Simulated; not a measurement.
# Cl6K2Ti, a composed functional: a self-consistent calculation at fixed positions

Program: an electronic-structure code (development build), plane waves with its own PAW datasets. The cell is strained, with displaced atoms. It was generated, and needn't be a real material.

## Input

Lengths are in Å, energies in eV and positions fractional. Keys for the starting density, mixing and convergence are left out.

```yaml
crystal:
  lattice:
    - [-0.062991, 5.148681, 5.066287]
    - [4.765594, 0.081081, 4.922215]
    - [4.911222, 5.150237, -0.064547]
  atoms:
    - { symbol: Cl, position: [0.74202, 0.235139, 0.260161] }
    - { symbol: Cl, position: [0.218313, 0.76623, 0.244163] }
    - { symbol: Cl, position: [0.229979, 0.798289, 0.721287] }
    - { symbol: Cl, position: [0.771085, 0.246174, 0.756499] }
    - { symbol: Cl, position: [0.265582, 0.217759, 0.761398] }
    - { symbol: Cl, position: [0.73446, 0.698432, 0.323391] }
    - { symbol: K, position: [0.234728, 0.266094, 0.22618] }
    - { symbol: K, position: [0.726409, 0.78395, 0.697569] }
    - { symbol: Ti, position: [0.989605, 0.990678, 0.006776] }
kpoints:
  mp_grid: { grid: [3, 3, 3], shift: [0.5, 0.0, 0.5] }
magnetization:
  spin_polarized: false
scf:
  occupations: { method: fermi_dirac, width: 0.0274 }
  lower_state_search: "off"
hamiltonian:
  pseudopotentials: { kind: paw }
  xc: { exchange: { rpbe: 0.35, slater: 0.65 }, correlation: lyp }
basis:
  ecutwfc: 420
```

## Result

- Free energy: -11753.7670 eV per cell, -1305.9741 eV per atom (its zero depends on the PAW datasets)
- Energy extrapolated to zero smearing: -11753.7670 eV per cell
- Valence electrons: 72
- k-points at the start of the run: 14
- Spin: not polarised

Electrons near each atom are the smooth valence density's integral over a sphere (radii in Å: Cl 1.28, K 1.40, Ti 1.40). The spheres may overlap, only waves up to 11 Å⁻¹ are summed, and the values aren't ionic charges.

| Atom | Electrons |
|---|---|
| Cl 1 | 6.14 |
| Cl 2 | 6.16 |
| Cl 3 | 6.16 |
| Cl 4 | 6.15 |
| Cl 5 | 6.14 |
| Cl 6 | 6.12 |
| K 7 | 7.77 |
| K 8 | 7.80 |
| Ti 9 | 10.72 |

Long-wave Fourier components of the smooth valence density, as its integral over the cell times exp(-iG·r), in electrons:

| h k l | d, Å | Re | Im |
|---|---|---|---|
| 0 0 1 | 5.856 | 5.54 | -0.24 |
| 1 0 0 | 5.851 | 10.8 | 0.74 |
| 1 1 1 | 5.749 | 13.3 | 0.95 |
| 0 1 0 | 5.628 | 13.0 | 0.01 |
| 1 0 1 | 5.108 | 7.30 | -6.41 |
| 1 1 0 | 5.023 | 6.80 | -1.44 |
| 0 1 1 | 4.866 | 6.58 | -0.97 |
| 2 1 1 | 3.611 | 10.5 | 5.85 |
| 1 0 -1 | 3.571 | 11.2 | -2.67 |
| 1 1 2 | 3.554 | 9.29 | 2.20 |
| 0 1 -1 | 3.553 | 10.7 | -8.87 |
| 1 -1 0 | 3.494 | 10.7 | -1.16 |
| 1 2 1 | 3.423 | 11.1 | -0.40 |
| 2 1 2 | 3.077 | 3.22 | -0.71 |

This state isn't known to be the ground state.
